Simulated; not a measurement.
# Ce2As2Sn2, a composed functional: a self-consistent calculation at fixed positions

Program: an electronic-structure code (development build), plane waves with its own PAW datasets. The cell is a known structure type with other elements put in, at an estimated volume. It was generated, and needn't be a real material.

## Input

Lengths are in Å, energies in eV and positions fractional. Keys for the starting density, mixing and convergence are left out.

```yaml
crystal:
  lattice:
    - [4.024354, 0.0, 0.0]
    - [-2.012177, 3.485197, 0.0]
    - [0.0, 0.0, 12.598174]
  atoms:
    - { symbol: Ce, position: [0.3333, 0.6667, 0.0] }
    - { symbol: Ce, position: [0.6666, 0.3333, 0.5] }
    - { symbol: As, position: [0.3333, 0.6667, 0.6709] }
    - { symbol: As, position: [0.6666, 0.3333, 0.1709] }
    - { symbol: Sn, position: [0.0, 0.0, 0.2742] }
    - { symbol: Sn, position: [0.0, 0.0, 0.7742] }
kpoints:
  mp_grid: { grid: [5, 5, 2], shift: [0.0, 0.0, 0.5] }
magnetization:
  spin_polarized: false
scf:
  occupations: { method: fermi_dirac }
  lower_state_search: "off"
hamiltonian:
  pseudopotentials: { kind: paw }
  xc: { exchange: { rpw86: 0.76, b88: 0.24 }, correlation: pbesol }
basis:
  ecutwfc: 420
```

## Result

- Free energy: -35205.6854 eV per cell, -5867.6142 eV per atom (its zero depends on the PAW datasets)
- Energy extrapolated to zero smearing: -35205.3531 eV per cell
- Valence electrons: 82
- k-points at the start of the run: 15
- Spin: not polarised

Electrons near each atom are the smooth valence density's integral over a sphere (radii in Å: Ce 1.40, As 1.40, Sn 1.40). The spheres may overlap, only waves up to 11 Å⁻¹ are summed, and the values aren't ionic charges.

| Atom | Electrons |
|---|---|
| Ce 1 | 9.30 |
| Ce 2 | 9.30 |
| As 3 | 14.22 |
| As 4 | 14.22 |
| Sn 5 | 12.28 |
| Sn 6 | 12.28 |

Long-wave Fourier components of the smooth valence density, as its integral over the cell times exp(-iG·r), in electrons:

| h k l | d, Å | Re | Im |
|---|---|---|---|
| 0 0 2 | 6.299 | -19.0 | -15.4 |
| 0 1 0 | 3.485 | 1.61 | 0.00 |
| 1 0 0 | 3.485 | 1.60 | -0.01 |
| 1 -1 0 | 3.485 | 1.60 | -0.01 |
| 0 1 1 | 3.359 | -16.4 | 0.31 |
| 0 1 -1 | 3.359 | 16.4 | 0.31 |
| 1 0 1 | 3.359 | 16.4 | -0.31 |
| 1 0 -1 | 3.359 | -16.4 | -0.32 |
| 1 -1 1 | 3.359 | -16.4 | 0.31 |
| 1 -1 -1 | 3.359 | 16.4 | 0.32 |
| 0 0 4 | 3.150 | 15.3 | 9.30 |
| 0 1 2 | 3.050 | -14.9 | 13.6 |
| 0 1 -2 | 3.050 | -14.9 | -13.6 |
| 1 0 2 | 3.050 | -14.9 | 13.6 |

This state isn't known to be the ground state.
